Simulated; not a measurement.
# Mo6Pt2, r2SCAN: a self-consistent calculation at fixed positions

Program: an electronic-structure code (development build), plane waves with its own PAW datasets. The cell is strained, with displaced atoms. It was generated, and needn't be a real material.

## Input

Lengths are in Å, energies in eV and positions fractional. Keys for the starting density, mixing and convergence are left out.

```yaml
crystal:
  lattice:
    - [5.119645, 0.027263, 0.124048]
    - [0.027263, 4.892533, 0.040738]
    - [0.124048, 0.040738, 5.141286]
  atoms:
    - { symbol: Mo, position: [0.250563, 0.000394, 0.502156] }
    - { symbol: Mo, position: [0.496886, 0.74731, 0.99322] }
    - { symbol: Mo, position: [0.751658, 0.014413, 0.502945] }
    - { symbol: Mo, position: [0.497209, 0.254803, 0.007663] }
    - { symbol: Mo, position: [0.004875, 0.49527, 0.728494] }
    - { symbol: Mo, position: [0.000683, 0.50565, 0.262495] }
    - { symbol: Pt, position: [0.000827, 0.00235, 0.985769] }
    - { symbol: Pt, position: [0.502472, 0.504525, 0.515176] }
kpoints:
  mp_grid: { grid: [4, 4, 4], shift: [0.0, 0.5, 0.0] }
magnetization:
  spin_polarized: false
scf:
  occupations: { method: fermi_dirac }
  lower_state_search: "off"
hamiltonian:
  pseudopotentials: { kind: paw }
  xc: r2scan
basis:
  ecutwfc: 500
```

## Result

- Free energy: -54879.4812 eV per cell, -6859.9352 eV per atom (its zero depends on the PAW datasets)
- Energy extrapolated to zero smearing: -54879.3382 eV per cell
- Valence electrons: 120
- k-points at the start of the run: 32
- Spin: not polarised

Electrons near each atom are the smooth valence density's integral over a sphere (radii in Å: Mo 1.40, Pt 1.40). The spheres may overlap, only waves up to 11 Å⁻¹ are summed, and the values aren't ionic charges.

| Atom | Electrons |
|---|---|
| Mo 1 | 12.73 |
| Mo 2 | 12.79 |
| Mo 3 | 12.72 |
| Mo 4 | 12.79 |
| Mo 5 | 12.80 |
| Mo 6 | 12.73 |
| Pt 7 | 17.22 |
| Pt 8 | 17.29 |

Long-wave Fourier components of the smooth valence density, as its integral over the cell times exp(-iG·r), in electrons:

| h k l | d, Å | Re | Im |
|---|---|---|---|
| 0 0 1 | 5.136 | -2.42 | 2.99 |
| 1 0 0 | 5.115 | 0.09 | -0.66 |
| 0 1 0 | 4.892 | -0.55 | -0.76 |
| 1 0 1 | 3.715 | 4.97 | -0.65 |
| 0 1 1 | 3.571 | 8.12 | 0.60 |
| 1 1 0 | 3.554 | 8.17 | -0.47 |
| 1 0 -1 | 3.540 | 4.59 | -0.47 |
| 1 -1 0 | 3.517 | 6.55 | 0.53 |
| 0 1 -1 | 3.515 | 8.55 | 0.05 |
| 1 1 1 | 2.986 | 2.39 | 2.35 |
| 1 -1 1 | 2.932 | 1.20 | 1.95 |
| 1 -1 -1 | 2.873 | 3.96 | -2.00 |
| 1 1 -1 | 2.863 | 0.33 | -1.72 |
| 0 0 2 | 2.568 | 31.2 | -1.30 |

This state isn't known to be the ground state.
